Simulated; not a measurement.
# Pt2CdSr2, a composed functional: a self-consistent calculation at fixed positions

Program: an electronic-structure code (development build), plane waves with its own PAW datasets. The cell is strained, with displaced atoms. It was generated, and needn't be a real material.

## Input

Lengths are in Å, energies in eV and positions fractional. Keys for the starting density, mixing and convergence are left out.

```yaml
crystal:
  lattice:
    - [-2.309852, 3.011933, 4.675753]
    - [4.618039, 0.010106, -0.007355]
    - [2.323007, 3.01069, -4.668421]
  atoms:
    - { symbol: Pt, position: [0.686697, 0.46893, 0.766245] }
    - { symbol: Pt, position: [0.214297, 0.531726, 0.201544] }
    - { symbol: Cd, position: [0.075931, 0.005765, 0.044662] }
    - { symbol: Sr, position: [0.688506, 0.216831, 0.293652] }
    - { symbol: Sr, position: [0.334837, 0.814335, 0.724088] }
kpoints:
  mp_grid: { grid: [4, 4, 4], shift: [0.0, 0.0, 0.0] }
magnetization:
  spin_polarized: false
scf:
  occupations: { method: tetrahedron }
  lower_state_search: "off"
hamiltonian:
  pseudopotentials: { kind: paw }
  xc: { exchange: { rpw86: 0.19, rpbe: 0.81 }, correlation: vwn5 }
basis:
  ecutwfc: 420
```

## Result

- Free energy: -40811.1112 eV per cell, -8162.2222 eV per atom (its zero depends on the PAW datasets)
- Valence electrons: 76
- k-points at the start of the run: 36
- Spin: not polarised

Electrons near each atom are the smooth valence density's integral over a sphere (radii in Å: Pt 1.40, Cd 1.40, Sr 1.40). The spheres may overlap, only waves up to 11 Å⁻¹ are summed, and the values aren't ionic charges.

| Atom | Electrons |
|---|---|
| Pt 1 | 16.96 |
| Pt 2 | 17.16 |
| Cd 3 | 19.12 |
| Sr 4 | 8.10 |
| Sr 5 | 8.13 |

Long-wave Fourier components of the smooth valence density, as its integral over the cell times exp(-iG·r), in electrons:

| h k l | d, Å | Re | Im |
|---|---|---|---|
| 1 0 0 | 5.067 | 6.22 | -8.28 |
| 0 0 1 | 5.055 | 19.4 | -3.93 |
| 1 0 -1 | 4.668 | 33.2 | 2.81 |
| 1 -1 -1 | 4.145 | -6.55 | -8.01 |
| 0 1 0 | 4.134 | -7.32 | -0.93 |
| 0 1 1 | 3.672 | 3.02 | -3.05 |
| 1 -1 0 | 3.657 | -0.27 | -7.63 |
| 1 0 1 | 3.011 | -1.11 | -19.2 |
| 1 -1 -2 | 2.888 | 14.2 | 1.91 |
| 1 1 0 | 2.885 | 23.4 | -5.76 |
| 2 -1 -1 | 2.885 | 19.9 | -5.87 |
| 0 1 -1 | 2.873 | 12.2 | 3.69 |
| 2 0 -1 | 2.768 | 11.1 | -12.3 |
| 1 0 -2 | 2.762 | 28.7 | 2.34 |

This state isn't known to be the ground state.
